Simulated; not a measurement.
# Co2Sb2S2, r2SCAN +U: a self-consistent calculation at fixed positions

Program: an electronic-structure code (development build), plane waves with its own PAW datasets. The cell is strained, with displaced atoms. It was generated, and needn't be a real material.

## Input

Lengths are in Å, energies in eV and positions fractional. Keys for the starting density, mixing and convergence are left out.

```yaml
crystal:
  lattice:
    - [4.940506, -0.065463, 0.006915]
    - [-0.078615, 5.899105, 0.040755]
    - [0.00512, 0.025127, 3.589622]
  atoms:
    - { symbol: Co, position: [0.270499, 0.018677, 0.962702], spin: 3.0 }
    - { symbol: Co, position: [0.705932, 0.466695, 0.55743], spin: 3.0 }
    - { symbol: Sb, position: [0.031859, 0.370635, 0.00764] }
    - { symbol: Sb, position: [0.954617, 0.869933, 0.537803] }
    - { symbol: S, position: [0.420026, 0.655155, 0.895463] }
    - { symbol: S, position: [0.50872, 0.126395, 0.411518] }
kpoints:
  mp_grid: { grid: [4, 3, 5], shift: [0.5, 0.0, 0.5] }
magnetization:
  spin_polarized: true
scf:
  occupations: { method: methfessel_paxton, width: 0.0163 }
hamiltonian:
  pseudopotentials: { kind: paw }
  xc: r2scan
  hubbard:
    projectors: all-electron-ortho-atomic
    sites: [{ species: Co, l: d, u: 3.75, j: 0.56 }]
basis:
  ecutwfc: 500
```

## Result

- Free energy: -25070.2046 eV per cell, -4178.3674 eV per atom (its zero depends on the PAW datasets)
- Energy extrapolated to zero smearing: -25070.2046 eV per cell
- Valence electrons: 76
- k-points at the start of the run: 30
- Spin: collinear
- Total spin moment of the cell: about 2.8 μB

Electrons near each atom are the smooth valence density's integral over a sphere (radii in Å: Co 1.39, Sb 1.40, S 1.32). The spheres may overlap, only waves up to 11 Å⁻¹ are summed, and the values aren't ionic charges. The spin moments are the program's own, from other spheres that don't overlap.

| Atom | Electrons | Spin moment, μB |
|---|---|---|
| Co 1 | 17.37 | 1.25 |
| Co 2 | 16.92 | 1.84 |
| Sb 3 | 13.29 | -0.09 |
| Sb 4 | 13.14 | -0.05 |
| S 5 | 5.50 | -0.01 |
| S 6 | 5.59 | 0.01 |

Long-wave Fourier components of the smooth valence density, as the integral over the cell of the density times exp(-iG·r), in electrons:

| h k l | d, Å | Re | Im |
|---|---|---|---|
| 0 1 0 | 5.897 | 0.91 | -4.46 |
| 1 0 0 | 4.939 | 8.84 | -1.41 |
| 1 -1 0 | 3.837 | 1.93 | -23.2 |
| 1 1 0 | 3.738 | 0.06 | -21.5 |
| 0 0 1 | 3.589 | 0.70 | 10.2 |
| 0 1 1 | 3.085 | 6.10 | -10.2 |
| 0 1 -1 | 3.047 | 11.9 | -6.83 |
| 0 2 0 | 2.949 | 21.6 | 14.6 |
| 1 0 1 | 2.908 | 1.21 | -28.2 |
| 1 0 -1 | 2.899 | 3.58 | -28.3 |
| 1 -1 -1 | 2.630 | -16.3 | 9.83 |
| 1 -1 1 | 2.613 | -3.81 | 15.5 |
| 1 1 1 | 2.604 | -9.27 | -10.4 |
| 1 1 -1 | 2.575 | -20.8 | -18.6 |

This state isn't known to be the ground state.
